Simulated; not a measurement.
# Sr4Pd4In2, a composed functional: a self-consistent calculation at fixed positions

Program: an electronic-structure code (development build), plane waves with its own PAW datasets. The cell matches entry 7222639 of the Crystallography Open Database, at 0.973 times its volume per atom.

## Input

Lengths are in Å, energies in eV and positions fractional. Keys for the starting density, mixing and convergence are left out.

```yaml
crystal:
  lattice:
    - [0.0, 5.97999, 0.0]
    - [5.195705, -2.989995, 0.0]
    - [1.946455, 0.0, -7.996808]
  atoms:
    - { symbol: Sr, position: [0.49104, 0.70288, 0.64786] }
    - { symbol: Sr, position: [0.78816, 0.29712, 0.85214] }
    - { symbol: Sr, position: [0.50896, 0.29712, 0.35214] }
    - { symbol: Sr, position: [0.21184, 0.70288, 0.14786] }
    - { symbol: Pd, position: [0.2688, 0.26626, 0.99699] }
    - { symbol: Pd, position: [0.00254, 0.73374, 0.50301] }
    - { symbol: Pd, position: [0.7312, 0.73374, 0.00301] }
    - { symbol: Pd, position: [0.99746, 0.26626, 0.49699] }
    - { symbol: In, position: [0.1345, 0.0, 0.75] }
    - { symbol: In, position: [0.8655, 0.0, 0.25] }
kpoints:
  mp_grid: { grid: [2, 2, 1], shift: [0, 0, 0] }
magnetization:
  spin_polarized: false
scf:
  occupations: { method: fermi_dirac, width: 0.0735 }
hamiltonian:
  pseudopotentials: { kind: paw }
  xc: { preset: r2scan0, exx: 0.114 }
basis:
  ecutwfc: 500
```

## Result

The hybrid ran on the mesh above. Its free energy and density were then corrected to a 4×4×3 mesh, by adding the change that an r2SCAN run showed between the two meshes.

- Free energy: -53391.5994 eV per cell, -5339.1599 eV per atom (its zero depends on the PAW datasets)
- Valence electrons: 138
- k-points at the start of the run: 3
- Spin: not polarised

Electrons near each atom are the smooth valence density's integral over a sphere (radii in Å: Sr 1.40, Pd 1.40, In 1.40). The spheres may overlap, only waves up to 11 Å⁻¹ are summed, and the values aren't ionic charges.

| Atom | Electrons |
|---|---|
| Sr 1 | 8.05 |
| Sr 2 | 8.05 |
| Sr 3 | 8.05 |
| Sr 4 | 8.05 |
| Pd 5 | 17.35 |
| Pd 6 | 17.35 |
| Pd 7 | 17.35 |
| Pd 8 | 17.35 |
| In 9 | 11.60 |
| In 10 | 11.60 |

Long-wave Fourier components of the smooth valence density, as its integral over the cell times exp(-iG·r), in electrons:

| h k l | d, Å | Re | Im |
|---|---|---|---|
| 1 0 0 | 5.145 | 30.3 | 0.00 |
| 1 -1 0 | 5.145 | 30.3 | 0.00 |
| 0 1 0 | 5.048 | 6.25 | 0.00 |
| 1 0 1 | 4.586 | -17.6 | 0.00 |
| 1 -1 -1 | 4.586 | 17.6 | 0.00 |
| 1 0 -1 | 4.108 | -28.4 | 0.00 |
| 1 -1 1 | 4.108 | 28.4 | 0.00 |
| 0 0 2 | 3.998 | 30.4 | 0.00 |
| 0 1 2 | 3.572 | 1.35 | 0.00 |
| 1 0 2 | 3.359 | 4.25 | 0.00 |
| 1 -1 -2 | 3.359 | 4.25 | 0.00 |
| 2 -1 0 | 2.990 | -11.5 | 0.00 |
| 1 0 -2 | 2.987 | 20.8 | 0.00 |
| 1 -1 2 | 2.987 | 20.8 | 0.00 |

This state isn't known to be the ground state.
